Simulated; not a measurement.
# FRb2Cl6, r2SCAN: a self-consistent calculation at fixed positions

Program: an electronic-structure code (development build), plane waves with its own PAW datasets. The cell is a known structure type with other elements put in, at an estimated volume. It was generated, and needn't be a real material.

## Input

Lengths are in Å, energies in eV and positions fractional. Keys for the starting density, mixing and convergence are left out.

```yaml
crystal:
  lattice:
    - [0.0, 4.943798, 4.943798]
    - [4.943798, 0.0, 4.943798]
    - [4.943798, 4.943798, 0.0]
  atoms:
    - { symbol: F, position: [0.0, 0.0, 0.0] }
    - { symbol: Rb, position: [0.25, 0.25, 0.25] }
    - { symbol: Rb, position: [0.75, 0.75, 0.75] }
    - { symbol: Cl, position: [0.237, 0.763, 0.763] }
    - { symbol: Cl, position: [0.763, 0.237, 0.763] }
    - { symbol: Cl, position: [0.763, 0.237, 0.237] }
    - { symbol: Cl, position: [0.237, 0.763, 0.237] }
    - { symbol: Cl, position: [0.763, 0.763, 0.237] }
    - { symbol: Cl, position: [0.237, 0.237, 0.763] }
kpoints:
  mp_grid: { grid: [3, 3, 3], shift: [0.0, 0.0, 0.0] }
magnetization:
  spin_polarized: false
scf:
  occupations: { method: gaussian, width: 0.1618 }
  lower_state_search: "off"
hamiltonian:
  pseudopotentials: { kind: paw }
  xc: r2scan
basis:
  ecutwfc: 500
```

## Result

- Free energy: -13869.5325 eV per cell, -1541.0592 eV per atom (its zero depends on the PAW datasets)
- Energy extrapolated to zero smearing: -13869.4789 eV per cell
- Valence electrons: 67
- k-points at the start of the run: 4
- Spin: not polarised

Electrons near each atom are the smooth valence density's integral over a sphere (radii in Å: F 0.96, Rb 1.40, Cl 1.28). The spheres may overlap, only waves up to 11 Å⁻¹ are summed, and the values aren't ionic charges.

| Atom | Electrons |
|---|---|
| F 1 | 6.46 |
| Rb 2 | 7.45 |
| Rb 3 | 7.45 |
| Cl 4 | 5.98 |
| Cl 5 | 5.98 |
| Cl 6 | 5.98 |
| Cl 7 | 5.98 |
| Cl 8 | 5.98 |
| Cl 9 | 5.98 |

Long-wave Fourier components of the smooth valence density, as its integral over the cell times exp(-iG·r), in electrons:

| h k l | d, Å | Re | Im |
|---|---|---|---|
| 0 0 1 | 5.709 | 9.27 | 0.00 |
| 0 1 0 | 5.709 | 9.27 | 0.00 |
| 1 0 0 | 5.709 | 9.27 | 0.00 |
| 1 1 1 | 5.709 | 9.27 | 0.00 |
| 0 1 1 | 4.944 | 4.30 | 0.00 |
| 1 0 1 | 4.944 | 4.30 | 0.00 |
| 1 1 0 | 4.944 | 4.30 | 0.00 |
| 0 1 -1 | 3.496 | 7.30 | 0.00 |
| 1 0 -1 | 3.496 | 7.30 | 0.00 |
| 1 1 2 | 3.496 | 7.30 | 0.00 |
| 1 2 1 | 3.496 | 7.30 | 0.00 |
| 1 -1 0 | 3.496 | 7.30 | 0.00 |
| 2 1 1 | 3.496 | 7.30 | 0.00 |
| 0 1 2 | 2.981 | 4.70 | 0.00 |

This state isn't known to be the ground state.
